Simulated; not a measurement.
# B4Ir4Eu2, revPBE +U: a self-consistent calculation at fixed positions

Program: an electronic-structure code (development build), plane waves with its own PAW datasets. The cell is a slab in vacuum. It was generated, and needn't be a real material.

## Input

Lengths are in Å, energies in eV and positions fractional. Keys for the starting density, mixing and convergence are left out.

```yaml
crystal:
  lattice:
    - [6.151736, 0.0, 0.0]
    - [-1.137987, -14.653184, 0.0]
    - [0.0, 0.0, 18.39161809]
  atoms:
    - { symbol: B, position: [0.225787, 0.344978, 0.46854224] }
    - { symbol: B, position: [0.155754, 0.129817, 0.48737808] }
    - { symbol: B, position: [0.594997, 0.968684, 0.50969565] }
    - { symbol: B, position: [0.703494, 0.187951, 0.4837701] }
    - { symbol: Ir, position: [0.859564, 0.585373, 0.53749272], spin: 1.0 }
    - { symbol: Ir, position: [0.417257, 0.254715, 0.5063673], spin: 1.0 }
    - { symbol: Ir, position: [0.831226, 0.078009, 0.53783294], spin: 1.0 }
    - { symbol: Ir, position: [0.425625, 0.061186, 0.46216706], spin: 1.0 }
    - { symbol: Eu, position: [0.134655, 0.915608, 0.52254323], spin: 7.0 }
    - { symbol: Eu, position: [0.581619, 0.741951, 0.53676936], spin: 7.0 }
kpoints:
  mp_grid: { grid: [3, 2, 1], shift: [0.5, 0.5, 0.0] }
magnetization:
  spin_polarized: true
scf:
  occupations: { method: gaussian, width: 0.0698 }
  lower_state_search: full
hamiltonian:
  pseudopotentials: { kind: paw }
  xc: revpbe
  hubbard:
    projectors: all-electron-ortho-atomic
    sites: [{ species: Eu, l: f, u_eff: 7.11 }]
efield:
  axis: 3
  dipole_correction: true
basis:
  ecutwfc: 420
```

## Result

- Free energy: -65938.5323 eV per cell, -6593.8532 eV per atom (its zero depends on the PAW datasets)
- Energy extrapolated to zero smearing: -65938.5276 eV per cell
- Valence electrons: 114
- k-points at the start of the run: 3
- Spin: collinear
- Total spin moment of the cell: about 12.1 μB

Electrons near each atom are the smooth valence density's integral over a sphere (radii in Å: B 1.15, Ir 1.40, Eu 1.40). The spheres may overlap, only waves up to 11 Å⁻¹ are summed, and the values aren't ionic charges. The spin moments are the program's own, from other spheres that don't overlap.

| Atom | Electrons | Spin moment, μB |
|---|---|---|
| B 1 | 2.39 | -0.04 |
| B 2 | 2.55 | -0.01 |
| B 3 | 2.77 | -0.03 |
| B 4 | 2.56 | -0.04 |
| Ir 5 | 15.46 | -1.59 |
| Ir 6 | 15.94 | -0.13 |
| Ir 7 | 15.94 | -0.07 |
| Ir 8 | 16.09 | -0.07 |
| Eu 9 | 14.85 | 6.92 |
| Eu 10 | 14.81 | 7.00 |

Long-wave Fourier components of the smooth valence density, as its integral over the cell times exp(-iG·r), in electrons:

| h k l | d, Å | Re | Im |
|---|---|---|---|
| 0 0 1 | 18.392 | -110 | 9.74 |
| 0 1 0 | 14.653 | 32.8 | -4.35 |
| 0 1 1 | 11.460 | -38.4 | 2.97 |
| 0 1 -1 | 11.460 | -25.0 | 6.04 |
| 0 0 2 | 9.196 | 98.4 | -18.2 |
| 0 1 2 | 7.789 | 41.0 | -2.15 |
| 0 1 -2 | 7.789 | 16.2 | -7.69 |
| 0 2 0 | 7.327 | 3.95 | -25.9 |
| 0 2 1 | 6.806 | -1.22 | 23.3 |
| 0 2 -1 | 6.806 | -5.70 | 25.9 |
| 1 0 0 | 6.133 | -13.3 | 6.11 |
| 0 0 3 | 6.130 | -82.0 | 24.4 |
| 1 -1 0 | 5.821 | 6.31 | -22.1 |
| 1 0 1 | 5.818 | 5.47 | -0.71 |

This state isn't known to be the ground state.
